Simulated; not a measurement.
# S8CuRhCr4, r2SCAN: a self-consistent calculation at fixed positions

Program: an electronic-structure code (development build), plane waves with its own PAW datasets. The cell is a known structure type with other elements put in, then strained and with its atoms displaced. It was generated, and needn't be a real material.

## Input

Lengths are in Å, energies in eV and positions fractional. Keys for the starting density, mixing and convergence are left out.

```yaml
crystal:
  lattice:
    - [-0.019817, 5.044658, 4.910826]
    - [5.010495, -0.019945, 4.910954]
    - [4.974842, 5.009133, 0.015708]
  atoms:
    - { symbol: S, position: [0.610666, 0.601511, 0.610812] }
    - { symbol: S, position: [0.128315, 0.616732, 0.648551] }
    - { symbol: S, position: [0.600782, 0.632329, 0.152214] }
    - { symbol: S, position: [0.667036, 0.119198, 0.588688] }
    - { symbol: S, position: [0.119315, 0.173236, 0.103172] }
    - { symbol: S, position: [0.618672, 0.129862, 0.148231] }
    - { symbol: S, position: [0.162528, 0.115297, 0.582745] }
    - { symbol: S, position: [0.170306, 0.602339, 0.100126] }
    - { symbol: Cu, position: [0.787933, 0.714242, 0.796381] }
    - { symbol: Rh, position: [0.010441, 0.952433, 0.034052] }
    - { symbol: Cr, position: [0.384339, 0.385206, 0.358593] }
    - { symbol: Cr, position: [0.86882, 0.411505, 0.353222] }
    - { symbol: Cr, position: [0.37751, 0.354083, 0.870466] }
    - { symbol: Cr, position: [0.421213, 0.880315, 0.382282] }
kpoints:
  mp_grid: { grid: [3, 3, 3], shift: [0.0, 0.5, 0.5] }
magnetization:
  spin_polarized: false
scf:
  occupations: { method: fermi_dirac }
  lower_state_search: "off"
hamiltonian:
  pseudopotentials: { kind: paw }
  xc: r2scan
basis:
  ecutwfc: 500
```

## Result

- Free energy: -33826.6165 eV per cell, -2416.1869 eV per atom (its zero depends on the PAW datasets)
- Energy extrapolated to zero smearing: -33826.3194 eV per cell
- Valence electrons: 140
- k-points at the start of the run: 14
- Spin: not polarised

Electrons near each atom are the smooth valence density's integral over a sphere (radii in Å: S 1.32, Cu 1.40, Rh 1.40, Cr 1.40). The spheres may overlap, only waves up to 11 Å⁻¹ are summed, and the values aren't ionic charges.

| Atom | Electrons |
|---|---|
| S 1 | 5.55 |
| S 2 | 5.59 |
| S 3 | 5.64 |
| S 4 | 5.29 |
| S 5 | 5.46 |
| S 6 | 5.56 |
| S 7 | 5.39 |
| S 8 | 5.77 |
| Cu 9 | 19.12 |
| Rh 10 | 16.53 |
| Cr 11 | 13.39 |
| Cr 12 | 13.39 |
| Cr 13 | 13.51 |
| Cr 14 | 13.71 |

Long-wave Fourier components of the smooth valence density, as its integral over the cell times exp(-iG·r), in electrons:

| h k l | d, Å | Re | Im |
|---|---|---|---|
| 0 1 0 | 5.771 | -9.75 | 3.75 |
| 1 0 0 | 5.771 | -3.39 | 0.78 |
| 1 1 1 | 5.742 | -7.19 | 4.28 |
| 0 0 1 | 5.717 | 2.17 | -6.60 |
| 1 0 1 | 5.037 | 6.58 | 4.31 |
| 0 1 1 | 5.002 | -5.14 | 2.04 |
| 1 1 0 | 4.903 | -8.15 | 4.35 |
| 1 -1 0 | 3.569 | 25.8 | -9.90 |
| 1 1 2 | 3.530 | 24.0 | -19.3 |
| 2 1 1 | 3.519 | 23.0 | -14.8 |
| 0 1 -1 | 3.508 | 22.8 | 7.71 |
| 1 2 1 | 3.507 | 27.4 | 5.98 |
| 1 0 -1 | 3.496 | 26.7 | -3.93 |
| 2 0 1 | 3.039 | 9.73 | -29.1 |

This state isn't known to be the ground state.
